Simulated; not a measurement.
# Pd4Co4O8, PBE: a self-consistent calculation at fixed positions

Program: an electronic-structure code (development build), plane waves with its own PAW datasets. The cell is strained, with displaced atoms. It was generated, and needn't be a real material.

## Input

Lengths are in Å, energies in eV and positions fractional. Keys for the starting density, mixing and convergence are left out.

```yaml
crystal:
  lattice:
    - [2.820426, 5.018967, 0.171597]
    - [-2.841271, 5.031002, 0.053656]
    - [1.537224, 0.97071, 6.03029]
  atoms:
    - { symbol: Pd, position: [0.005092, 0.98769, 0.000152] }
    - { symbol: Pd, position: [0.00414, 0.494513, 0.984329] }
    - { symbol: Pd, position: [0.498021, 0.991704, 0.00595] }
    - { symbol: Pd, position: [0.501496, 0.502125, 0.000437] }
    - { symbol: Co, position: [0.998151, 0.24819, 0.508722] }
    - { symbol: Co, position: [0.974168, 0.765133, 0.492158] }
    - { symbol: Co, position: [0.509164, 0.250507, 0.505205] }
    - { symbol: Co, position: [0.493857, 0.746114, 0.510873] }
    - { symbol: O, position: [0.408389, 0.056512, 0.320194] }
    - { symbol: O, position: [0.397844, 0.545055, 0.340042] }
    - { symbol: O, position: [0.905638, 0.027065, 0.32293] }
    - { symbol: O, position: [0.877238, 0.553551, 0.352526] }
    - { symbol: O, position: [0.122353, 0.438799, 0.669154] }
    - { symbol: O, position: [0.113134, 0.931203, 0.654111] }
    - { symbol: O, position: [0.61424, 0.45224, 0.659131] }
    - { symbol: O, position: [0.610125, 0.944481, 0.672826] }
kpoints:
  mp_grid: { grid: [4, 4, 3], shift: [0.0, 0.0, 0.5] }
magnetization:
  spin_polarized: false
scf:
  occupations: { method: fermi_dirac }
  lower_state_search: "off"
hamiltonian:
  pseudopotentials: { kind: paw }
  xc: pbe
basis:
  ecutwfc: 420
```

## Result

- Free energy: -52927.5002 eV per cell, -3307.9688 eV per atom (its zero depends on the PAW datasets)
- Energy extrapolated to zero smearing: -52927.3858 eV per cell
- Valence electrons: 188
- k-points at the start of the run: 26
- Spin: not polarised

Electrons near each atom are the smooth valence density's integral over a sphere (radii in Å: Pd 1.40, Co 1.39, O 0.95). The spheres may overlap, only waves up to 11 Å⁻¹ are summed, and the values aren't ionic charges.

| Atom | Electrons |
|---|---|
| Pd 1 | 17.41 |
| Pd 2 | 17.41 |
| Pd 3 | 17.53 |
| Pd 4 | 17.32 |
| Co 5 | 17.63 |
| Co 6 | 18.07 |
| Co 7 | 17.78 |
| Co 8 | 18.05 |
| O 9 | 5.69 |
| O 10 | 5.67 |
| O 11 | 5.76 |
| O 12 | 5.71 |
| O 13 | 5.72 |
| O 14 | 5.73 |
| O 15 | 5.75 |
| O 16 | 5.74 |

Long-wave Fourier components of the smooth valence density, as its integral over the cell times exp(-iG·r), in electrons:

| h k l | d, Å | Re | Im |
|---|---|---|---|
| 0 0 1 | 5.974 | -20.7 | 2.41 |
| 1 1 0 | 4.942 | 1.04 | 0.02 |
| 0 1 0 | 4.886 | 1.02 | 2.53 |
| 1 0 0 | 4.673 | -0.92 | 2.22 |
| 1 0 1 | 4.421 | 0.58 | -3.02 |
| 1 1 1 | 4.203 | 0.83 | -1.81 |
| 0 1 -1 | 4.095 | -0.65 | 3.65 |
| 0 1 1 | 3.531 | 0.98 | -2.10 |
| 1 1 -1 | 3.506 | -3.58 | 0.46 |
| 1 0 -1 | 3.220 | -0.56 | -4.20 |
| 0 0 2 | 2.987 | 79.1 | -1.67 |
| 1 0 2 | 2.980 | -0.31 | 7.23 |
| 1 2 0 | 2.888 | -0.19 | 4.05 |
| 2 1 1 | 2.833 | 4.51 | 0.87 |

This state isn't known to be the ground state.
